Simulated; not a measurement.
# Sr2Pd6O8, r2SCAN: a self-consistent calculation at fixed positions

Program: an electronic-structure code (development build), plane waves with its own PAW datasets. The cell is strained, with displaced atoms. It was generated, and needn't be a real material.

## Input

Lengths are in Å, energies in eV and positions fractional. Keys for the starting density, mixing and convergence are left out.

```yaml
crystal:
  lattice:
    - [5.571912, 0.039081, -0.096708]
    - [0.039081, 5.722037, 0.03408]
    - [-0.096708, 0.03408, 5.67177]
  atoms:
    - { symbol: Sr, position: [0.998444, 0.004048, 0.018211] }
    - { symbol: Sr, position: [0.470589, 0.514228, 0.500403] }
    - { symbol: Pd, position: [0.289138, 0.010487, 0.482224] }
    - { symbol: Pd, position: [0.486409, 0.738778, 0.98511] }
    - { symbol: Pd, position: [0.745281, 0.976732, 0.497163] }
    - { symbol: Pd, position: [0.50014, 0.261932, 0.979607] }
    - { symbol: Pd, position: [0.992048, 0.480901, 0.769358] }
    - { symbol: Pd, position: [0.976298, 0.544886, 0.23394] }
    - { symbol: O, position: [0.250712, 0.238759, 0.24678] }
    - { symbol: O, position: [0.254302, 0.725669, 0.744935] }
    - { symbol: O, position: [0.759369, 0.743425, 0.240174] }
    - { symbol: O, position: [0.75922, 0.256749, 0.745815] }
    - { symbol: O, position: [0.750655, 0.744358, 0.755825] }
    - { symbol: O, position: [0.737762, 0.276868, 0.260408] }
    - { symbol: O, position: [0.246204, 0.26086, 0.732339] }
    - { symbol: O, position: [0.221877, 0.752816, 0.262727] }
kpoints:
  mp_grid: { grid: [3, 3, 3], shift: [0.0, 0.5, 0.0] }
magnetization:
  spin_polarized: false
scf:
  occupations: { method: fermi_dirac }
  lower_state_search: "off"
hamiltonian:
  pseudopotentials: { kind: paw }
  xc: r2scan
basis:
  ecutwfc: 500
```

## Result

- Free energy: -53567.4698 eV per cell, -3347.9669 eV per atom (its zero depends on the PAW datasets)
- Energy extrapolated to zero smearing: -53567.4321 eV per cell
- Valence electrons: 176
- k-points at the start of the run: 14
- Spin: not polarised

Electrons near each atom are the smooth valence density's integral over a sphere (radii in Å: Sr 1.40, Pd 1.40, O 0.95). The spheres may overlap, only waves up to 11 Å⁻¹ are summed, and the values aren't ionic charges.

| Atom | Electrons |
|---|---|
| Sr 1 | 8.38 |
| Sr 2 | 8.47 |
| Pd 3 | 17.87 |
| Pd 4 | 17.85 |
| Pd 5 | 17.63 |
| Pd 6 | 17.75 |
| Pd 7 | 18.11 |
| Pd 8 | 18.63 |
| O 9 | 5.78 |
| O 10 | 5.82 |
| O 11 | 6.04 |
| O 12 | 5.81 |
| O 13 | 5.78 |
| O 14 | 5.70 |
| O 15 | 5.83 |
| O 16 | 5.88 |

Long-wave Fourier components of the smooth valence density, as its integral over the cell times exp(-iG·r), in electrons:

| h k l | d, Å | Re | Im |
|---|---|---|---|
| 0 1 0 | 5.721 | -4.04 | 4.21 |
| 0 0 1 | 5.669 | 2.23 | 0.54 |
| 1 0 0 | 5.569 | -3.16 | 0.94 |
| 0 1 1 | 4.052 | -14.0 | -4.83 |
| 1 0 -1 | 4.043 | -8.55 | 4.67 |
| 1 1 0 | 4.019 | -18.3 | 0.88 |
| 0 1 -1 | 4.002 | -25.7 | 3.34 |
| 1 -1 0 | 3.963 | -13.8 | -4.55 |
| 1 0 1 | 3.906 | -8.07 | -2.83 |
| 1 1 -1 | 3.304 | 2.99 | -1.45 |
| 1 -1 -1 | 3.300 | 10.7 | -0.27 |
| 1 1 1 | 3.254 | 7.03 | -0.83 |
| 1 -1 1 | 3.199 | -10.5 | -3.15 |
| 0 2 0 | 2.861 | -4.89 | -2.48 |

This state isn't known to be the ground state.
